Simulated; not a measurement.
# O8B4Li4, RPBE: a self-consistent calculation at fixed positions

Program: an electronic-structure code (development build), plane waves with its own PAW datasets. The cell is a crystal's, with a point defect. It was generated, and needn't be a real material.

## Input

Lengths are in Å, energies in eV and positions fractional. Keys for the starting density, mixing and convergence are left out.

```yaml
crystal:
  lattice:
    - [5.787798, 0.001341, -0.000457]
    - [0.000999, 4.299686, -0.00187]
    - [-2.714615, -0.003141, 5.801073]
  atoms:
    - { symbol: O, position: [0.087035, 0.379615, 0.267454] }
    - { symbol: O, position: [0.907988, 0.85179, 0.209306] }
    - { symbol: O, position: [0.934728, 0.63244, 0.749342] }
    - { symbol: O, position: [0.090369, 0.171976, 0.768585] }
    - { symbol: B, position: [0.129322, 0.647466, 0.281301] }
    - { symbol: B, position: [0.908217, 0.204344, 0.223152] }
    - { symbol: B, position: [0.899146, 0.367866, 0.751854] }
    - { symbol: O, position: [0.111249, 0.815147, 0.752171] }
    - { symbol: O, position: [0.344354, 0.764893, 0.33325] }
    - { symbol: O, position: [0.648428, 0.277322, 0.18618] }
    - { symbol: B, position: [0.620653, 0.242738, 0.679601] }
    - { symbol: O, position: [0.320706, 0.71217, 0.820899] }
    - { symbol: Li, position: [0.449698, 0.210546, 0.364765] }
    - { symbol: Li, position: [0.589528, 0.737769, 0.158535] }
    - { symbol: Li, position: [0.550856, 0.784786, 0.66656] }
    - { symbol: Li, position: [0.416359, 0.277489, 0.831667] }
kpoints:
  mp_grid: { grid: [4, 4, 3], shift: [0.5, 0.5, 0.5] }
magnetization:
  spin_polarized: false
scf:
  occupations: { method: fermi_dirac }
  lower_state_search: "off"
hamiltonian:
  pseudopotentials: { kind: paw }
  xc: rpbe
basis:
  ecutwfc: 420
```

## Result

- Free energy: -5992.0978 eV per cell, -374.5061 eV per atom (its zero depends on the PAW datasets)
- Energy extrapolated to zero smearing: -5992.0246 eV per cell
- Valence electrons: 72
- k-points at the start of the run: 24
- Spin: not polarised

Electrons near each atom are the smooth valence density's integral over a sphere (radii in Å: O 0.95, B 1.15, Li 1.40). The spheres may overlap, only waves up to 11 Å⁻¹ are summed, and the values aren't ionic charges.

| Atom | Electrons |
|---|---|
| O 1 | 6.43 |
| O 2 | 5.95 |
| O 3 | 6.43 |
| O 4 | 5.93 |
| B 5 | 6.74 |
| B 6 | 5.35 |
| B 7 | 6.06 |
| O 8 | 6.66 |
| O 9 | 6.01 |
| O 10 | 5.81 |
| B 11 | 2.98 |
| O 12 | 6.29 |
| Li 13 | 3.67 |
| Li 14 | 3.67 |
| Li 15 | 3.52 |
| Li 16 | 4.06 |

Long-wave Fourier components of the smooth valence density, as the integral over the cell of the density times exp(-iG·r), in electrons:

| h k l | d, Å | Re | Im |
|---|---|---|---|
| 0 0 1 | 5.801 | 1.78 | 0.85 |
| 1 0 0 | 5.242 | 8.42 | -6.33 |
| 1 0 -1 | 5.115 | -4.69 | -1.98 |
| 0 1 0 | 4.300 | -2.57 | 5.42 |
| 0 1 -1 | 3.456 | 3.93 | -0.96 |
| 0 1 1 | 3.453 | -4.55 | -0.49 |
| 1 1 0 | 3.325 | 6.02 | 1.33 |
| 1 -1 0 | 3.324 | -8.17 | -1.37 |
| 1 1 -1 | 3.292 | -2.73 | 1.30 |
| 1 -1 -1 | 3.290 | -3.86 | -1.77 |
| 1 0 1 | 3.262 | 7.37 | 6.83 |
| 1 0 -2 | 3.170 | -29.6 | 4.95 |
| 0 0 2 | 2.900 | -35.9 | 2.84 |
| 2 0 -1 | 2.893 | -1.28 | -3.00 |

This state isn't known to be the ground state.
